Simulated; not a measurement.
# Rh4Sr2, r2SCAN with spin-orbit coupling: a self-consistent calculation at fixed positions

Program: an electronic-structure code (development build), plane waves with its own PAW datasets. The cell matches entry 1523824 of the Crystallography Open Database, at 0.996 times its volume per atom.

## Input

Lengths are in Å, energies in eV and positions fractional. Keys for the starting density, mixing and convergence are left out.

```yaml
crystal:
  lattice:
    - [0.0, 3.842532, 3.842532]
    - [3.842532, 0.0, 3.842532]
    - [3.842532, 3.842532, 0.0]
  atoms:
    - { symbol: Rh, position: [0.625, 0.625, 0.625] }
    - { symbol: Rh, position: [0.125, 0.625, 0.625] }
    - { symbol: Rh, position: [0.625, 0.625, 0.125] }
    - { symbol: Rh, position: [0.625, 0.125, 0.625] }
    - { symbol: Sr, position: [0.0, 0.0, 0.0] }
    - { symbol: Sr, position: [0.25, 0.25, 0.25] }
kpoints:
  mp_grid: { grid: [4, 4, 4], shift: [0.0, 0.0, 0.0] }
magnetization:
  noncollinear: true
  spin_orbit: true
scf:
  occupations: { method: fermi_dirac }
hamiltonian:
  pseudopotentials: { kind: paw_fr }
  xc: r2scan
basis:
  ecutwfc: 500
```

## Result

- Free energy: -32736.7706 eV per cell, -5456.1284 eV per atom (its zero depends on the PAW datasets)
- Energy extrapolated to zero smearing: -32736.6658 eV per cell
- Valence electrons: 88
- k-points at the start of the run: 8
- Spin: spinor wavefunctions, with every site's spin moment under 0.01 μB

Electrons near each atom are the smooth valence density's integral over a sphere (radii in Å: Rh 1.40, Sr 1.40). The spheres may overlap, only waves up to 11 Å⁻¹ are summed, and the values aren't ionic charges.

| Atom | Electrons |
|---|---|
| Rh 1 | 16.30 |
| Rh 2 | 16.30 |
| Rh 3 | 16.30 |
| Rh 4 | 16.30 |
| Sr 5 | 8.20 |
| Sr 6 | 8.20 |

Long-wave Fourier components of the smooth valence density, as its integral over the cell times exp(-iG·r), in electrons:

| h k l | d, Å | Re | Im |
|---|---|---|---|
| 0 0 1 | 4.437 | -12.6 | 12.6 |
| 0 1 0 | 4.437 | -12.6 | 12.6 |
| 1 0 0 | 4.437 | -12.6 | 12.6 |
| 1 1 1 | 4.437 | -12.6 | -12.6 |
| 0 1 -1 | 2.717 | 7.96 | 0.00 |
| 1 0 -1 | 2.717 | 7.96 | 0.00 |
| 1 1 2 | 2.717 | 7.96 | 0.00 |
| 1 -1 0 | 2.717 | 7.96 | 0.00 |
| 1 2 1 | 2.717 | 7.96 | 0.00 |
| 2 1 1 | 2.717 | 7.96 | 0.00 |
| 0 1 2 | 2.317 | 14.8 | 14.8 |
| 0 2 1 | 2.317 | 14.8 | 14.8 |
| 1 0 2 | 2.317 | 14.8 | 14.8 |
| 1 1 -1 | 2.317 | 14.8 | -14.8 |

This state isn't known to be the ground state.
